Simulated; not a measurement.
# Zn2Te2, r2SCAN: a self-consistent calculation at fixed positions

Program: an electronic-structure code (development build), plane waves with its own PAW datasets. The cell is disordered. It was generated, and needn't be a real material.

## Input

Lengths are in Å, energies in eV and positions fractional. Keys for the starting density, mixing and convergence are left out.

```yaml
crystal:
  lattice:
    - [5.501899, -0.856018, -0.409767]
    - [-0.389938, 4.991064, 1.254069]
    - [-0.257389, 0.922781, 5.077589]
  atoms:
    - { symbol: Zn, position: [0.472475, 0.239981, 0.135397] }
    - { symbol: Zn, position: [0.250873, 0.430621, 0.520785] }
    - { symbol: Te, position: [0.794647, 0.758732, 0.310771] }
    - { symbol: Te, position: [0.171, 0.766275, 0.870134] }
kpoints:
  mp_grid: { grid: [4, 4, 4], shift: [0.5, 0.5, 0.5] }
magnetization:
  spin_polarized: false
scf:
  occupations: { method: methfessel_paxton, width: 0.0921 }
  lower_state_search: "off"
hamiltonian:
  pseudopotentials: { kind: paw }
  xc: r2scan
basis:
  ecutwfc: 500
```

## Result

- Free energy: -20639.3095 eV per cell, -5159.8274 eV per atom (its zero depends on the PAW datasets)
- Energy extrapolated to zero smearing: -20639.3097 eV per cell
- Valence electrons: 56
- k-points at the start of the run: 32
- Spin: not polarised

Electrons near each atom are the smooth valence density's integral over a sphere (radii in Å: Zn 1.40, Te 1.40). The spheres may overlap, only waves up to 11 Å⁻¹ are summed, and the values aren't ionic charges.

| Atom | Electrons |
|---|---|
| Zn 1 | 10.79 |
| Zn 2 | 10.83 |
| Te 3 | 13.93 |
| Te 4 | 13.92 |

Long-wave Fourier components of the smooth valence density, as the integral over the cell of the density times exp(-iG·r), in electrons:

| h k l | d, Å | Re | Im |
|---|---|---|---|
| 1 0 0 | 5.411 | -0.45 | -11.1 |
| 0 0 1 | 4.694 | 0.55 | -8.75 |
| 0 1 0 | 4.601 | -6.52 | 10.5 |
| 0 1 1 | 4.225 | 5.39 | 0.00 |
| 1 -1 0 | 3.910 | 6.79 | -9.76 |
| 1 -1 -1 | 3.784 | -7.78 | -0.84 |
| 1 0 -1 | 3.646 | -20.1 | -10.1 |
| 1 0 1 | 3.453 | 12.6 | 5.40 |
| 1 1 0 | 3.205 | -5.87 | 23.4 |
| 1 1 1 | 3.009 | 16.8 | 14.7 |
| 0 1 -1 | 2.782 | 11.9 | 1.83 |
| 2 0 0 | 2.705 | -12.3 | 0.23 |
| 1 -1 1 | 2.567 | -15.2 | -26.6 |
| 2 -1 0 | 2.566 | 1.49 | 14.7 |

This state isn't known to be the ground state.
